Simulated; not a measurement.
# Nd8Mo4, r2SCAN: a self-consistent calculation at fixed positions

Program: an electronic-structure code (development build), plane waves with its own PAW datasets. The cell is a known structure type with other elements put in, at an estimated volume. It was generated, and needn't be a real material.

## Input

Lengths are in Å, energies in eV and positions fractional. Keys for the starting density, mixing and convergence are left out.

```yaml
crystal:
  lattice:
    - [7.934294, 0.0, 0.0]
    - [0.0, 5.064983, 0.0]
    - [0.0, 0.0, 9.525851]
  atoms:
    - { symbol: Nd, position: [0.847, 0.25, 0.077] }
    - { symbol: Nd, position: [0.653, 0.75, 0.577] }
    - { symbol: Nd, position: [0.347, 0.25, 0.423] }
    - { symbol: Nd, position: [0.153, 0.75, 0.923] }
    - { symbol: Nd, position: [0.982, 0.25, 0.676] }
    - { symbol: Nd, position: [0.518, 0.75, 0.176] }
    - { symbol: Nd, position: [0.482, 0.25, 0.824] }
    - { symbol: Nd, position: [0.018, 0.75, 0.324] }
    - { symbol: Mo, position: [0.248, 0.25, 0.102] }
    - { symbol: Mo, position: [0.252, 0.75, 0.602] }
    - { symbol: Mo, position: [0.748, 0.25, 0.398] }
    - { symbol: Mo, position: [0.752, 0.75, 0.898] }
kpoints:
  mp_grid: { grid: [3, 4, 2], shift: [0.0, 0.5, 0.0] }
magnetization:
  spin_polarized: false
scf:
  occupations: { method: fermi_dirac }
  lower_state_search: standard
hamiltonian:
  pseudopotentials: { kind: paw }
  xc: r2scan
basis:
  ecutwfc: 500
```

## Result

- Free energy: -78601.3452 eV per cell, -6550.1121 eV per atom (its zero depends on the PAW datasets)
- Energy extrapolated to zero smearing: -78599.9836 eV per cell
- Valence electrons: 168
- k-points at the start of the run: 12 (the crystal's symmetry wasn't imposed)
- Spin: not polarised

Electrons near each atom are the smooth valence density's integral over a sphere (radii in Å: Nd 1.40, Mo 1.40). The spheres may overlap, only waves up to 11 Å⁻¹ are summed, and the values aren't ionic charges.

| Atom | Electrons |
|---|---|
| Nd 1 | 11.53 |
| Nd 2 | 11.53 |
| Nd 3 | 11.53 |
| Nd 4 | 11.53 |
| Nd 5 | 11.43 |
| Nd 6 | 11.43 |
| Nd 7 | 11.43 |
| Nd 8 | 11.43 |
| Mo 9 | 12.41 |
| Mo 10 | 12.41 |
| Mo 11 | 12.41 |
| Mo 12 | 12.41 |

Long-wave Fourier components of the smooth valence density, as its integral over the cell times exp(-iG·r), in electrons:

| h k l | d, Å | Re | Im |
|---|---|---|---|
| 1 0 1 | 6.096 | 3.26 | 0.00 |
| 1 0 -1 | 6.096 | 3.26 | 0.00 |
| 0 0 2 | 4.763 | 11.5 | 0.00 |
| 0 1 1 | 4.472 | -9.00 | 0.00 |
| 0 1 -1 | 4.472 | 9.00 | 0.00 |
| 1 0 2 | 4.084 | -11.1 | 0.00 |
| 1 0 -2 | 4.084 | 11.1 | 0.00 |
| 2 0 0 | 3.967 | -17.4 | 0.00 |
| 1 1 1 | 3.896 | -7.98 | 0.00 |
| 1 1 -1 | 3.896 | -7.99 | 0.00 |
| 1 -1 1 | 3.896 | 7.99 | 0.00 |
| 1 -1 -1 | 3.896 | 7.99 | 0.00 |
| 2 0 1 | 3.662 | 7.08 | 0.00 |
| 2 0 -1 | 3.662 | -7.08 | 0.00 |

This state isn't known to be the ground state.
